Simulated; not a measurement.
# Cl2H2Ca2, r2SCAN: a self-consistent calculation at fixed positions

Program: an electronic-structure code (development build), plane waves with its own PAW datasets. The cell is disordered. It was generated, and needn't be a real material.

## Input

Lengths are in Å, energies in eV and positions fractional. Keys for the starting density, mixing and convergence are left out.

```yaml
crystal:
  lattice:
    - [4.635055, 0.223551, -0.060374]
    - [0.778249, 4.74109, -1.046012]
    - [-0.369232, 0.776001, 4.900167]
  atoms:
    - { symbol: Cl, position: [0.557072, 0.225917, 0.876749] }
    - { symbol: Cl, position: [0.482018, 0.758888, 0.79318] }
    - { symbol: H, position: [0.292162, 0.600477, 0.489976] }
    - { symbol: H, position: [0.255444, 0.053222, 0.044736] }
    - { symbol: Ca, position: [0.03214, 0.579161, 0.054945] }
    - { symbol: Ca, position: [0.015816, 0.11921, 0.511793] }
kpoints:
  mp_grid: { grid: [4, 4, 4], shift: [0.5, 0.0, 0.5] }
magnetization:
  spin_polarized: false
scf:
  occupations: { method: fermi_dirac }
  lower_state_search: "off"
hamiltonian:
  pseudopotentials: { kind: paw }
  xc: r2scan
basis:
  ecutwfc: 500
```

## Result

- Free energy: -5844.1414 eV per cell, -974.0236 eV per atom (its zero depends on the PAW datasets)
- Energy extrapolated to zero smearing: -5844.1327 eV per cell
- Valence electrons: 36
- k-points at the start of the run: 32
- Spin: not polarised

Electrons near each atom are the smooth valence density's integral over a sphere (radii in Å: Cl 1.28, H 0.66, Ca 1.40). The spheres may overlap, only waves up to 11 Å⁻¹ are summed, and the values aren't ionic charges.

| Atom | Electrons |
|---|---|
| Cl 1 | 6.38 |
| Cl 2 | 6.43 |
| H 3 | 0.59 |
| H 4 | 0.60 |
| Ca 5 | 8.41 |
| Ca 6 | 8.34 |

Long-wave Fourier components of the smooth valence density, as its integral over the cell times exp(-iG·r), in electrons:

| h k l | d, Å | Re | Im |
|---|---|---|---|
| 0 0 1 | 4.952 | 5.03 | 6.75 |
| 0 1 0 | 4.803 | 0.08 | -1.23 |
| 1 0 0 | 4.530 | 4.04 | -2.91 |
| 1 1 0 | 3.690 | 0.92 | -1.05 |
| 0 1 -1 | 3.548 | -7.93 | 1.65 |
| 1 0 -1 | 3.458 | -2.67 | 8.96 |
| 0 1 1 | 3.355 | -7.38 | 6.84 |
| 1 0 1 | 3.237 | -5.34 | -7.49 |
| 1 1 -1 | 3.107 | -10.4 | 5.53 |
| 1 -1 0 | 3.005 | -3.22 | 2.14 |
| 1 1 1 | 2.830 | -5.25 | 9.78 |
| 1 -1 -1 | 2.579 | -7.03 | -6.78 |
| 1 -1 1 | 2.559 | -10.5 | -5.87 |
| 0 0 2 | 2.476 | 7.31 | -0.15 |

This state isn't known to be the ground state.
